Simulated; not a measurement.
# NbC2, HSE06: a self-consistent calculation at fixed positions

Program: an electronic-structure code (development build), plane waves with its own PAW datasets. The cell is a known structure type with other elements put in, at an estimated volume. It was generated, and needn't be a real material.

## Input

Lengths are in Å, energies in eV and positions fractional. Keys for the starting density, mixing and convergence are left out.

```yaml
crystal:
  lattice:
    - [0.0, 2.297642, 2.297642]
    - [2.297642, 0.0, 2.297642]
    - [2.297642, 2.297642, 0.0]
  atoms:
    - { symbol: Nb, position: [0.0, 0.0, 0.0] }
    - { symbol: C, position: [0.25, 0.25, 0.25] }
    - { symbol: C, position: [0.75, 0.75, 0.75] }
kpoints:
  mp_grid: { grid: [4, 4, 4], shift: [0, 0, 0] }
magnetization:
  spin_polarized: false
scf:
  occupations: { method: fermi_dirac }
hamiltonian:
  pseudopotentials: { kind: paw }
  xc: hse06
basis:
  ecutwfc: 420
```

## Result

The hybrid ran on the mesh above. Its free energy and density were then corrected to a 7×7×7 mesh, by adding the change that a PBE run showed between the two meshes.

- Free energy: -5048.0990 eV per cell, -1682.6997 eV per atom (its zero depends on the PAW datasets)
- Valence electrons: 21
- k-points at the start of the run: 8
- Spin: not polarised

Electrons near each atom are the smooth valence density's integral over a sphere (radii in Å: Nb 1.40, C 1.06). The spheres may overlap, only waves up to 11 Å⁻¹ are summed, and the values aren't ionic charges.

| Atom | Electrons |
|---|---|
| Nb 1 | 13.27 |
| C 2 | 4.30 |
| C 3 | 4.30 |

Long-wave Fourier components of the smooth valence density, as its integral over the cell times exp(-iG·r), in electrons:

| h k l | d, Å | Re | Im |
|---|---|---|---|
| 0 0 1 | 2.653 | 5.90 | 0.00 |
| 0 1 0 | 2.653 | 5.90 | 0.00 |
| 1 0 0 | 2.653 | 5.90 | 0.00 |
| 1 1 1 | 2.653 | 5.90 | 0.00 |
| 0 1 1 | 2.298 | 1.42 | 0.00 |
| 1 0 1 | 2.298 | 1.42 | 0.00 |
| 1 1 0 | 2.298 | 1.42 | 0.00 |
| 0 1 -1 | 1.625 | 3.65 | 0.00 |
| 1 0 -1 | 1.625 | 3.65 | 0.00 |
| 1 1 2 | 1.625 | 3.65 | 0.00 |
| 1 2 1 | 1.625 | 3.65 | 0.00 |
| 1 -1 0 | 1.625 | 3.65 | 0.00 |
| 2 1 1 | 1.625 | 3.65 | 0.00 |
| 0 1 2 | 1.385 | 1.30 | 0.00 |

This state isn't known to be the ground state.
